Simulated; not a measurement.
# Nb2Pt4P6, PBEsol: a self-consistent calculation at fixed positions

Program: an electronic-structure code (development build), plane waves with its own PAW datasets. The cell is a crystal's, with a point defect. It was generated, and needn't be a real material.

## Input

Lengths are in Å, energies in eV and positions fractional. Keys for the starting density, mixing and convergence are left out.

```yaml
crystal:
  lattice:
    - [3.588981, 0.104317, -0.016996]
    - [0.27397, 9.197627, 0.164281]
    - [-0.026743, 0.098422, 5.679699]
  atoms:
    - { symbol: Nb, position: [0.034407, 0.612489, 0.001531] }
    - { symbol: Nb, position: [0.038875, 0.40479, 0.508488] }
    - { symbol: Pt, position: [0.539719, 0.024845, 0.989782] }
    - { symbol: Pt, position: [0.469434, 0.972466, 0.508022] }
    - { symbol: Pt, position: [0.979509, 0.287888, 0.001355] }
    - { symbol: P, position: [0.000325, 0.707608, 0.502131] }
    - { symbol: P, position: [0.509803, 0.218098, 0.68675] }
    - { symbol: P, position: [0.530878, 0.782921, 0.217545] }
    - { symbol: Pt, position: [0.504483, 0.437257, 0.177759] }
    - { symbol: P, position: [0.554405, 0.573509, 0.65682] }
    - { symbol: P, position: [0.003339, 0.127735, 0.359746] }
    - { symbol: P, position: [0.988541, 0.873167, 0.857811] }
kpoints:
  mp_grid: { grid: [5, 2, 3], shift: [0.5, 0.0, 0.0] }
magnetization:
  spin_polarized: false
scf:
  occupations: { method: fermi_dirac, width: 0.0403 }
  lower_state_search: "off"
hamiltonian:
  pseudopotentials: { kind: paw }
  xc: pbesol
total_charge: -2
basis:
  ecutwfc: 420
```

## Result

- Free energy: -62935.5310 eV per cell, -5244.6276 eV per atom (its zero depends on the PAW datasets)
- Energy extrapolated to zero smearing: -62935.5067 eV per cell
- Valence electrons: 130
- k-points at the start of the run: 16
- Spin: not polarised

Electrons near each atom are the smooth valence density's integral over a sphere (radii in Å: Nb 1.40, Pt 1.40, P 1.39). The spheres may overlap, only waves up to 11 Å⁻¹ are summed, and the values aren't ionic charges.

| Atom | Electrons |
|---|---|
| Nb 1 | 11.67 |
| Nb 2 | 11.74 |
| Pt 3 | 17.33 |
| Pt 4 | 17.31 |
| Pt 5 | 17.37 |
| P 6 | 4.91 |
| P 7 | 4.90 |
| P 8 | 4.86 |
| Pt 9 | 17.63 |
| P 10 | 5.08 |
| P 11 | 4.87 |
| P 12 | 4.97 |

Long-wave Fourier components of the smooth valence density, as its integral over the cell times exp(-iG·r), in electrons:

| h k l | d, Å | Re | Im |
|---|---|---|---|
| 0 1 0 | 9.181 | -2.45 | -15.4 |
| 0 0 1 | 5.677 | 15.7 | -8.83 |
| 0 1 1 | 4.907 | -9.92 | 2.39 |
| 0 1 -1 | 4.753 | -2.71 | -19.4 |
| 0 2 0 | 4.591 | 22.6 | 12.6 |
| 0 2 1 | 3.633 | 0.12 | -13.2 |
| 1 0 0 | 3.584 | -8.57 | 0.51 |
| 0 2 -1 | 3.509 | -14.2 | -2.97 |
| 1 1 0 | 3.408 | -21.5 | -3.00 |
| 1 -1 0 | 3.274 | -24.3 | 7.42 |
| 0 3 0 | 3.061 | 23.9 | -1.71 |
| 1 0 -1 | 3.046 | 5.91 | -1.18 |
| 1 0 1 | 3.016 | 5.60 | 13.9 |
| 1 1 1 | 2.925 | 4.84 | -2.59 |

This state isn't known to be the ground state.
